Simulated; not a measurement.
# Cu5Ho, r2SCAN: a self-consistent calculation at fixed positions

Program: an electronic-structure code (development build), plane waves with its own PAW datasets. The cell matches entry 1524137 of the Crystallography Open Database, at 0.967 times its volume per atom.

## Input

Lengths are in Å, energies in eV and positions fractional. Keys for the starting density, mixing and convergence are left out.

```yaml
crystal:
  lattice:
    - [0.0, 3.46909862, 3.46909862]
    - [3.46909862, 0.0, 3.46909862]
    - [3.46909862, 3.46909862, 0.0]
  atoms:
    - { symbol: Cu, position: [0.25, 0.25, 0.25], spin: 1.0 }
    - { symbol: Ho, position: [0.0, 0.0, 0.0], spin: -4.0 }
    - { symbol: Cu, position: [0.625, 0.625, 0.625], spin: 1.0 }
    - { symbol: Cu, position: [0.125, 0.625, 0.625], spin: -1.0 }
    - { symbol: Cu, position: [0.625, 0.625, 0.125], spin: 1.0 }
    - { symbol: Cu, position: [0.625, 0.125, 0.625], spin: -1.0 }
kpoints:
  mp_grid: { grid: [5, 5, 5], shift: [0.0, 0.0, 0.0] }
magnetization:
  spin_polarized: true
scf:
  occupations: { method: fermi_dirac }
hamiltonian:
  pseudopotentials: { kind: paw }
  xc: r2scan
basis:
  ecutwfc: 500
```

## Result

- Free energy: -44489.1355 eV per cell, -7414.8559 eV per atom (its zero depends on the PAW datasets)
- Energy extrapolated to zero smearing: -44489.0563 eV per cell
- Valence electrons: 116
- k-points at the start of the run: 63 (the crystal's symmetry wasn't imposed)
- Spin: collinear
- Total spin moment of the cell: about -4.3 μB

Electrons near each atom are the smooth valence density's integral over a sphere (radii in Å: Cu 1.40, Ho 1.40). The spheres may overlap, only waves up to 11 Å⁻¹ are summed, and the values aren't ionic charges. The spin moments are the program's own, from other spheres that don't overlap.

| Atom | Electrons | Spin moment, μB |
|---|---|---|
| Cu 1 | 18.27 | -0.01 |
| Ho 2 | 18.74 | -4.00 |
| Cu 3 | 18.92 | -0.04 |
| Cu 4 | 18.92 | -0.03 |
| Cu 5 | 18.92 | -0.03 |
| Cu 6 | 18.92 | -0.03 |

Long-wave Fourier components of the smooth valence density, as its integral over the cell times exp(-iG·r), in electrons:

| h k l | d, Å | Re | Im |
|---|---|---|---|
| 0 0 1 | 4.006 | -7.08 | 6.72 |
| 0 1 0 | 4.006 | -7.08 | 6.72 |
| 1 0 0 | 4.006 | -7.08 | 6.72 |
| 1 1 1 | 4.006 | -7.08 | -6.72 |
| 0 1 1 | 3.469 | -0.81 | 0.00 |
| 1 0 1 | 3.469 | -0.81 | 0.00 |
| 1 1 0 | 3.469 | -0.81 | 0.00 |
| 1 -1 0 | 2.453 | 24.5 | 0.00 |
| 0 1 -1 | 2.453 | 24.5 | 0.00 |
| 1 0 -1 | 2.453 | 24.5 | 0.00 |
| 1 2 1 | 2.453 | 24.5 | 0.00 |
| 2 1 1 | 2.453 | 24.5 | 0.00 |
| 1 1 2 | 2.453 | 24.5 | 0.00 |
| 0 1 2 | 2.092 | 26.4 | 28.4 |

This state isn't known to be the ground state. An open f shell has many self-consistent states, and a run often ends in a higher one.
